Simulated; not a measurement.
# BiLa3, a composed functional: a self-consistent calculation at fixed positions

Program: an electronic-structure code (development build), plane waves with its own PAW datasets. The cell is a known structure type with other elements put in, at an estimated volume. It was generated, and needn't be a real material.

## Input

Lengths are in Å, energies in eV and positions fractional. Keys for the starting density, mixing and convergence are left out.

```yaml
crystal:
  lattice:
    - [5.087748, 0.0, 0.0]
    - [0.0, 5.087748, 0.0]
    - [0.0, 0.0, 5.087748]
  atoms:
    - { symbol: Bi, position: [0.0, 0.0, 0.0] }
    - { symbol: La, position: [0.0, 0.5, 0.5] }
    - { symbol: La, position: [0.5, 0.0, 0.5] }
    - { symbol: La, position: [0.5, 0.5, 0.0] }
kpoints:
  mp_grid: { grid: [2, 2, 2], shift: [0, 0, 0] }
magnetization:
  spin_polarized: false
scf:
  occupations: { method: cold, width: 0.077 }
hamiltonian:
  pseudopotentials: { kind: paw }
  xc:
    exchange: pbe
    correlation: pbe
    exx: { coeff: 0.463, omega: 0.269 }
basis:
  ecutwfc: 420
```

## Result

The hybrid ran on the mesh above. Its free energy and density were then corrected to a 4×4×4 mesh, by adding the change that a PBE run showed between the two meshes.

- Free energy: -31181.2390 eV per cell, -7795.3098 eV per atom (its zero depends on the PAW datasets)
- Valence electrons: 48
- k-points at the start of the run: 4
- Spin: not polarised

Electrons near each atom are the smooth valence density's integral over a sphere (radii in Å: Bi 1.40, La 1.40). The spheres may overlap, only waves up to 11 Å⁻¹ are summed, and the values aren't ionic charges.

| Atom | Electrons |
|---|---|
| Bi 1 | 12.95 |
| La 2 | 8.24 |
| La 3 | 8.24 |
| La 4 | 8.24 |

Long-wave Fourier components of the smooth valence density, as its integral over the cell times exp(-iG·r), in electrons:

| h k l | d, Å | Re | Im |
|---|---|---|---|
| 0 0 1 | 5.088 | 4.25 | 0.00 |
| 0 1 0 | 5.088 | 4.25 | 0.00 |
| 1 0 0 | 5.088 | 4.25 | 0.00 |
| 0 1 1 | 3.598 | 4.47 | 0.00 |
| 0 1 -1 | 3.598 | 4.47 | 0.00 |
| 1 0 1 | 3.598 | 4.47 | 0.00 |
| 1 0 -1 | 3.598 | 4.47 | 0.00 |
| 1 1 0 | 3.598 | 4.47 | 0.00 |
| 1 -1 0 | 3.598 | 4.47 | 0.00 |
| 1 1 1 | 2.937 | 19.0 | 0.00 |
| 1 1 -1 | 2.937 | 19.0 | 0.00 |
| 1 -1 1 | 2.937 | 19.0 | 0.00 |
| 1 -1 -1 | 2.937 | 19.0 | 0.00 |
| 0 0 2 | 2.544 | 14.8 | 0.00 |

This state isn't known to be the ground state.
